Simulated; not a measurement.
# NbO8P2CsAg, PBE +U: a self-consistent calculation at fixed positions

Program: an electronic-structure code (development build), plane waves with its own PAW datasets. The cell is a crystal's, with a point defect. It was generated, and needn't be a real material.

## Input

Lengths are in Å, energies in eV and positions fractional. Keys for the starting density, mixing and convergence are left out.

```yaml
crystal:
  lattice:
    - [4.603098, 2.745746, -0.066382]
    - [4.632021, -2.79377, 0.012534]
    - [0.581144, 0.130442, -9.203476]
  atoms:
    - { symbol: Nb, position: [0.994556, 0.999175, 0.503242], spin: 1.0 }
    - { symbol: O, position: [0.784909, 0.787248, 0.580774] }
    - { symbol: O, position: [0.203113, 0.214364, 0.419667] }
    - { symbol: O, position: [0.665639, 0.684023, 0.851423] }
    - { symbol: O, position: [0.327449, 0.319803, 0.148813] }
    - { symbol: O, position: [0.310735, 0.789619, 0.643766] }
    - { symbol: O, position: [0.218887, 0.691464, 0.348624] }
    - { symbol: O, position: [0.683064, 0.214071, 0.348787] }
    - { symbol: O, position: [0.782547, 0.312905, 0.650027] }
    - { symbol: P, position: [0.650487, 0.64719, 0.691078] }
    - { symbol: P, position: [0.351042, 0.360591, 0.307015] }
    - { symbol: Cs, position: [0.003173, 0.997621, 0.998577] }
    - { symbol: Ag, position: [0.606957, 0.671302, 0.349385] }
kpoints:
  mp_grid: { grid: [4, 4, 2], shift: [0.0, 0.0, 0.5] }
magnetization:
  spin_polarized: true
scf:
  occupations: { method: fermi_dirac, width: 0.0126 }
hamiltonian:
  pseudopotentials: { kind: paw }
  xc: pbe
  hubbard:
    sites: [{ species: Nb, l: d, u_eff: 2.19 }]
    projectors: all-electron-ortho-atomic
basis:
  ecutwfc: 420
```

## Result

- Free energy: -23867.6945 eV per cell, -1835.9765 eV per atom (its zero depends on the PAW datasets)
- Energy extrapolated to zero smearing: -23867.6945 eV per cell
- Valence electrons: 99
- k-points at the start of the run: 16
- Spin: collinear
- Total spin moment of the cell: about 1.0 μB

Electrons near each atom are the smooth valence density's integral over a sphere (radii in Å: Nb 1.40, O 0.95, P 1.39, Cs 1.40, Ag 1.40). The spheres may overlap, only waves up to 11 Å⁻¹ are summed, and the values aren't ionic charges. The spin moments are the program's own, from other spheres that don't overlap.

| Atom | Electrons | Spin moment, μB |
|---|---|---|
| Nb 1 | 11.49 | 0.50 |
| O 2 | 5.89 | 0.01 |
| O 3 | 5.81 | 0.01 |
| O 4 | 5.82 | 0.00 |
| O 5 | 5.83 | 0.00 |
| O 6 | 5.77 | 0.00 |
| O 7 | 5.88 | 0.00 |
| O 8 | 5.82 | 0.00 |
| O 9 | 5.81 | 0.00 |
| P 10 | 8.48 | 0.00 |
| P 11 | 8.49 | 0.00 |
| Cs 12 | 6.67 | 0.00 |
| Ag 13 | 18.05 | 0.00 |

Eigenvalues of the Hubbard occupation matrices (spin up; spin down):

- Nb 1 4d: 0.22 0.24 0.29 0.30 0.95; 0.15 0.20 0.21 0.28 0.28

Long-wave Fourier components of the smooth valence density, as its integral over the cell times exp(-iG·r), in electrons:

| h k l | d, Å | Re | Im |
|---|---|---|---|
| 0 0 1 | 9.197 | -34.7 | -14.4 |
| 0 1 0 | 4.772 | 0.25 | 14.2 |
| 1 0 0 | 4.721 | -5.61 | 9.90 |
| 1 1 0 | 4.606 | 12.0 | -15.5 |
| 0 0 2 | 4.598 | 1.47 | 14.3 |
| 1 0 1 | 4.306 | -9.30 | 3.95 |
| 0 1 1 | 4.255 | -8.38 | -1.69 |
| 1 1 1 | 4.238 | -0.81 | 10.9 |
| 0 1 -1 | 4.217 | 3.65 | -14.1 |
| 1 0 -1 | 4.101 | 9.12 | -15.4 |
| 1 1 -1 | 4.009 | -13.9 | 6.64 |
| 1 0 2 | 3.397 | 13.4 | -13.2 |
| 1 1 2 | 3.373 | 16.3 | 1.66 |
| 0 1 2 | 3.330 | 7.92 | -9.64 |

This state isn't known to be the ground state.
